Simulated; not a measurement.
# Pd4In2Dy, a composed functional: a self-consistent calculation at fixed positions

Program: an electronic-structure code (development build), plane waves with its own PAW datasets. The cell is a crystal's, with a point defect. It was generated, and needn't be a real material.

## Input

Lengths are in Å, energies in eV and positions fractional. Keys for the starting density, mixing and convergence are left out.

```yaml
crystal:
  lattice:
    - [-3.508922, -0.039396, 3.497063]
    - [3.455305, -0.016046, 3.443445]
    - [0.02335, 6.930986, -0.055442]
  atoms:
    - { symbol: Pd, position: [0.999059, 0.509713, 0.248359] }
    - { symbol: Pd, position: [0.496478, 0.000669, 0.7498] }
    - { symbol: Pd, position: [0.991286, 0.506894, 0.751701] }
    - { symbol: Pd, position: [0.495531, 0.005219, 0.243922] }
    - { symbol: In, position: [0.005232, 0.994663, 0.00067] }
    - { symbol: In, position: [0.498094, 0.503191, 0.499983] }
    - { symbol: Dy, position: [0.014355, 0.003473, 0.497884] }
kpoints:
  mp_grid: { grid: [4, 4, 3], shift: [0.0, 0.5, 0.0] }
magnetization:
  spin_polarized: false
scf:
  occupations: { method: gaussian, width: 0.123 }
  lower_state_search: "off"
hamiltonian:
  pseudopotentials: { kind: paw }
  xc:
    exchange: { pbe: { weight: 1.0, kappa: 0.69, mu: 0.2667 } }
    correlation: { pbe: { weight: 1.0, beta: 0.0572 } }
basis:
  ecutwfc: 420
```

## Result

- Free energy: -49965.5951 eV per cell, -7137.9422 eV per atom (its zero depends on the PAW datasets)
- Energy extrapolated to zero smearing: -49965.4986 eV per cell
- Valence electrons: 118
- k-points at the start of the run: 24
- Spin: not polarised

Electrons near each atom are the smooth valence density's integral over a sphere (radii in Å: Pd 1.40, In 1.40, Dy 1.40). The spheres may overlap, only waves up to 11 Å⁻¹ are summed, and the values aren't ionic charges.

| Atom | Electrons |
|---|---|
| Pd 1 | 17.10 |
| Pd 2 | 17.08 |
| Pd 3 | 17.09 |
| Pd 4 | 17.08 |
| In 5 | 11.37 |
| In 6 | 11.38 |
| Dy 7 | 17.90 |

Long-wave Fourier components of the smooth valence density, as its integral over the cell times exp(-iG·r), in electrons:

| h k l | d, Å | Re | Im |
|---|---|---|---|
| 0 0 1 | 6.930 | -17.0 | -0.28 |
| 1 0 0 | 4.954 | 16.2 | -1.80 |
| 0 1 0 | 4.878 | 16.2 | 1.23 |
| 1 0 -1 | 4.061 | 4.20 | 1.43 |
| 0 1 -1 | 4.001 | 3.89 | 0.68 |
| 1 0 1 | 4.000 | 2.55 | 0.88 |
| 0 1 1 | 3.977 | 3.55 | 0.21 |
| 1 -1 0 | 3.482 | -20.8 | -4.53 |
| 1 1 0 | 3.470 | -20.9 | -1.22 |
| 0 0 2 | 3.465 | -20.8 | -0.71 |
| 1 1 -1 | 3.123 | -14.5 | 1.76 |
| 1 -1 -1 | 3.119 | -13.5 | 0.29 |
| 1 -1 1 | 3.103 | -13.5 | -0.12 |
| 1 1 1 | 3.083 | -12.3 | 1.29 |

This state isn't known to be the ground state.
